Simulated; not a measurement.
# LiCs2F6Ga, a composed functional: a self-consistent calculation at fixed positions

Program: an electronic-structure code (development build), plane waves with its own PAW datasets. The cell matches entry 1529579 of the Crystallography Open Database, at 0.993 times its volume per atom.

## Input

Lengths are in Å, energies in eV and positions fractional. Keys for the starting density, mixing and convergence are left out.

```yaml
crystal:
  lattice:
    - [3.116729, 5.398331, 0.0]
    - [-3.116729, 5.398331, 0.0]
    - [0.0, 0.0, 5.073351]
  atoms:
    - { symbol: Li, position: [0.0, 0.0, 0.5] }
    - { symbol: Cs, position: [0.3333, 0.3333, 0.2699] }
    - { symbol: Cs, position: [0.6666, 0.6667, 0.7301] }
    - { symbol: F, position: [0.1388, 0.1392, 0.7618] }
    - { symbol: F, position: [0.722, 0.1388, 0.7618] }
    - { symbol: F, position: [0.1392, 0.722, 0.7618] }
    - { symbol: F, position: [0.278, 0.8608, 0.2382] }
    - { symbol: F, position: [0.8608, 0.8612, 0.2382] }
    - { symbol: F, position: [0.8612, 0.278, 0.2382] }
    - { symbol: Ga, position: [0.0, 0.0, 0.0] }
kpoints:
  mp_grid: { grid: [2, 2, 3], shift: [0, 0, 0] }
magnetization:
  spin_polarized: false
scf:
  occupations: { method: gaussian, width: 0.0392 }
hamiltonian:
  pseudopotentials: { kind: paw }
  xc:
    exchange: pbe
    correlation: pbe
    exx: { coeff: 0.409, omega: 0.206 }
basis:
  ecutwfc: 420
```

## Result

The hybrid ran on the mesh above. Its free energy and density were then corrected to a 4×4×4 mesh, by adding the change that a PBE run showed between the two meshes.

- Free energy: -20206.9141 eV per cell, -2020.6914 eV per atom (its zero depends on the PAW datasets)
- Valence electrons: 76
- k-points at the start of the run: 6
- Spin: not polarised

Electrons near each atom are the smooth valence density's integral over a sphere (radii in Å: Li 1.40, Cs 1.40, F 0.96, Ga 1.40). The spheres may overlap, only waves up to 11 Å⁻¹ are summed, and the values aren't ionic charges.

| Atom | Electrons |
|---|---|
| Li 1 | 3.72 |
| Cs 2 | 6.69 |
| Cs 3 | 6.69 |
| F 4 | 6.78 |
| F 5 | 6.78 |
| F 6 | 6.78 |
| F 7 | 6.78 |
| F 8 | 6.78 |
| F 9 | 6.78 |
| Ga 10 | 12.98 |

Long-wave Fourier components of the smooth valence density, as its integral over the cell times exp(-iG·r), in electrons:

| h k l | d, Å | Re | Im |
|---|---|---|---|
| 0 1 0 | 5.398 | 22.0 | 0.00 |
| 1 0 0 | 5.398 | 22.0 | 0.00 |
| 1 1 0 | 5.398 | 22.0 | 0.00 |
| 0 0 1 | 5.073 | 9.98 | 0.00 |
| 0 1 1 | 3.697 | 8.58 | 0.00 |
| 0 1 -1 | 3.697 | 9.86 | 0.00 |
| 1 0 1 | 3.697 | 8.58 | 0.00 |
| 1 0 -1 | 3.697 | 9.86 | 0.00 |
| 1 1 1 | 3.697 | 9.86 | 0.00 |
| 1 1 -1 | 3.697 | 8.58 | 0.00 |
| 1 -1 0 | 3.117 | 9.10 | 0.06 |
| 1 2 0 | 3.117 | 9.10 | 0.06 |
| 2 1 0 | 3.117 | 9.10 | -0.05 |
| 0 2 0 | 2.699 | -5.59 | 0.00 |

This state isn't known to be the ground state.
